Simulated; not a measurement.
# O8Sb2Se2, r2SCAN with spin-orbit coupling: a self-consistent calculation at fixed positions

Program: an electronic-structure code (development build), plane waves with its own PAW datasets. The cell is a known structure type with other elements put in, then strained and with its atoms displaced. It was generated, and needn't be a real material.

## Input

Lengths are in Å, energies in eV and positions fractional. Keys for the starting density, mixing and convergence are left out.

```yaml
crystal:
  lattice:
    - [4.212695, 0.010016, -0.01434]
    - [-0.064902, 6.452621, 0.052691]
    - [-2.090092, -3.187449, 6.048665]
  atoms:
    - { symbol: O, position: [0.349404, 0.798142, 0.212711] }
    - { symbol: Sb, position: [0.361881, 0.122186, 0.243588] }
    - { symbol: O, position: [0.831284, 0.259753, 0.486431] }
    - { symbol: O, position: [0.685566, 0.047184, 0.080789] }
    - { symbol: O, position: [0.355719, 0.406858, 0.208218] }
    - { symbol: O, position: [0.869735, 0.763813, 0.518951] }
    - { symbol: Se, position: [0.895979, 0.387073, 0.765568] }
    - { symbol: Sb, position: [0.665649, 0.875744, 0.793793] }
    - { symbol: O, position: [0.094913, 0.969407, 0.918737] }
    - { symbol: O, position: [0.644695, 0.577946, 0.76905] }
    - { symbol: O, position: [0.639247, 0.175133, 0.771927] }
    - { symbol: Se, position: [0.615914, 0.613071, 0.255916] }
kpoints:
  mp_grid: { grid: [5, 3, 3], shift: [0.0, 0.0, 0.5] }
magnetization:
  noncollinear: true
  spin_orbit: true
scf:
  occupations: { method: fermi_dirac }
hamiltonian:
  pseudopotentials: { kind: paw_fr }
  xc: r2scan
basis:
  ecutwfc: 500
```

## Result

- Free energy: -28461.8228 eV per cell, -2371.8186 eV per atom (its zero depends on the PAW datasets)
- Energy extrapolated to zero smearing: -28461.7823 eV per cell
- Valence electrons: 110
- k-points at the start of the run: 23
- Spin: spinor wavefunctions, with every site's spin moment under 0.01 μB

Electrons near each atom are the smooth valence density's integral over a sphere (radii in Å: O 0.95, Sb 1.40, Se 1.40). The spheres may overlap, only waves up to 11 Å⁻¹ are summed, and the values aren't ionic charges.

| Atom | Electrons |
|---|---|
| O 1 | 5.85 |
| Sb 2 | 13.61 |
| O 3 | 5.79 |
| O 4 | 5.90 |
| O 5 | 6.05 |
| O 6 | 5.78 |
| Se 7 | 16.74 |
| Sb 8 | 14.52 |
| O 9 | 5.99 |
| O 10 | 6.03 |
| O 11 | 5.79 |
| Se 12 | 17.41 |

Long-wave Fourier components of the smooth valence density, as its integral over the cell times exp(-iG·r), in electrons:

| h k l | d, Å | Re | Im |
|---|---|---|---|
| 0 0 1 | 6.067 | 7.74 | -0.14 |
| 0 1 0 | 5.734 | 2.43 | -0.61 |
| 0 1 -1 | 5.661 | 7.18 | 0.12 |
| 1 0 -1 | 3.987 | 21.3 | -28.1 |
| 1 0 0 | 3.972 | -15.7 | 26.3 |
| 1 -1 0 | 3.540 | 2.58 | -0.53 |
| 1 1 -1 | 3.515 | 0.43 | 3.93 |
| 0 1 1 | 3.451 | 12.2 | 0.58 |
| 0 1 -2 | 3.404 | 15.4 | -1.20 |
| 0 2 -1 | 3.226 | 43.8 | 0.54 |
| 1 -1 -1 | 3.075 | 8.61 | 19.8 |
| 1 1 0 | 3.046 | -8.17 | -15.5 |
| 1 -1 1 | 3.040 | -8.67 | -12.8 |
| 1 1 -2 | 3.037 | 5.80 | 21.2 |

This state isn't known to be the ground state.
